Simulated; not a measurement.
# Zr4Cu2, PBE: a self-consistent calculation at fixed positions

Program: an electronic-structure code (development build), plane waves with its own PAW datasets. The cell matches entry 4310034 of the Crystallography Open Database, at 1.044 times its volume per atom.

## Input

Lengths are in Å, energies in eV and positions fractional. Keys for the starting density, mixing and convergence are left out.

```yaml
crystal:
  lattice:
    - [0.0, 0.0, 3.630053]
    - [5.790971, -4.110307, 1.815026]
    - [3.695413, 4.110307, -1.815026]
  atoms:
    - { symbol: Zr, position: [0.2423, 0.84, 0.3246] }
    - { symbol: Zr, position: [0.7577, 0.16, 0.6754] }
    - { symbol: Zr, position: [0.0991, 0.5735, 0.7717] }
    - { symbol: Zr, position: [0.9009, 0.4265, 0.2283] }
    - { symbol: Cu, position: [0.534, 0.847, 0.915] }
    - { symbol: Cu, position: [0.466, 0.153, 0.085] }
kpoints:
  mp_grid: { grid: [5, 3, 4], shift: [0.5, 0.0, 0.0] }
magnetization:
  spin_polarized: false
scf:
  occupations: { method: fermi_dirac }
  lower_state_search: "off"
hamiltonian:
  pseudopotentials: { kind: paw }
  xc: pbe
basis:
  ecutwfc: 420
```

## Result

- Free energy: -29984.9458 eV per cell, -4997.4910 eV per atom (its zero depends on the PAW datasets)
- Energy extrapolated to zero smearing: -29984.7922 eV per cell
- Valence electrons: 86
- k-points at the start of the run: 31
- Spin: not polarised

Electrons near each atom are the smooth valence density's integral over a sphere (radii in Å: Zr 1.40, Cu 1.40). The spheres may overlap, only waves up to 11 Å⁻¹ are summed, and the values aren't ionic charges.

| Atom | Electrons |
|---|---|
| Zr 1 | 9.72 |
| Zr 2 | 9.72 |
| Zr 3 | 9.84 |
| Zr 4 | 9.84 |
| Cu 5 | 18.52 |
| Cu 6 | 18.52 |

Long-wave Fourier components of the smooth valence density, as its integral over the cell times exp(-iG·r), in electrons:

| h k l | d, Å | Re | Im |
|---|---|---|---|
| 0 1 0 | 7.054 | 13.1 | 0.00 |
| 0 0 1 | 5.491 | 24.0 | 0.00 |
| 0 1 1 | 4.596 | 1.62 | 0.00 |
| 0 1 -1 | 4.110 | 19.0 | 0.00 |
| 0 2 0 | 3.527 | -8.25 | 0.00 |
| 1 1 0 | 3.376 | -17.2 | 0.00 |
| 1 0 -1 | 3.376 | -17.2 | 0.00 |
| 1 0 0 | 3.321 | -18.5 | 0.00 |
| 1 1 -1 | 3.321 | -18.5 | 0.00 |
| 0 2 1 | 3.136 | -0.05 | 0.00 |
| 1 2 0 | 2.829 | 13.7 | 0.00 |
| 1 -1 -1 | 2.829 | 13.7 | 0.00 |
| 0 2 -1 | 2.824 | -9.16 | 0.00 |
| 0 0 2 | 2.745 | -2.80 | 0.00 |

This state isn't known to be the ground state.
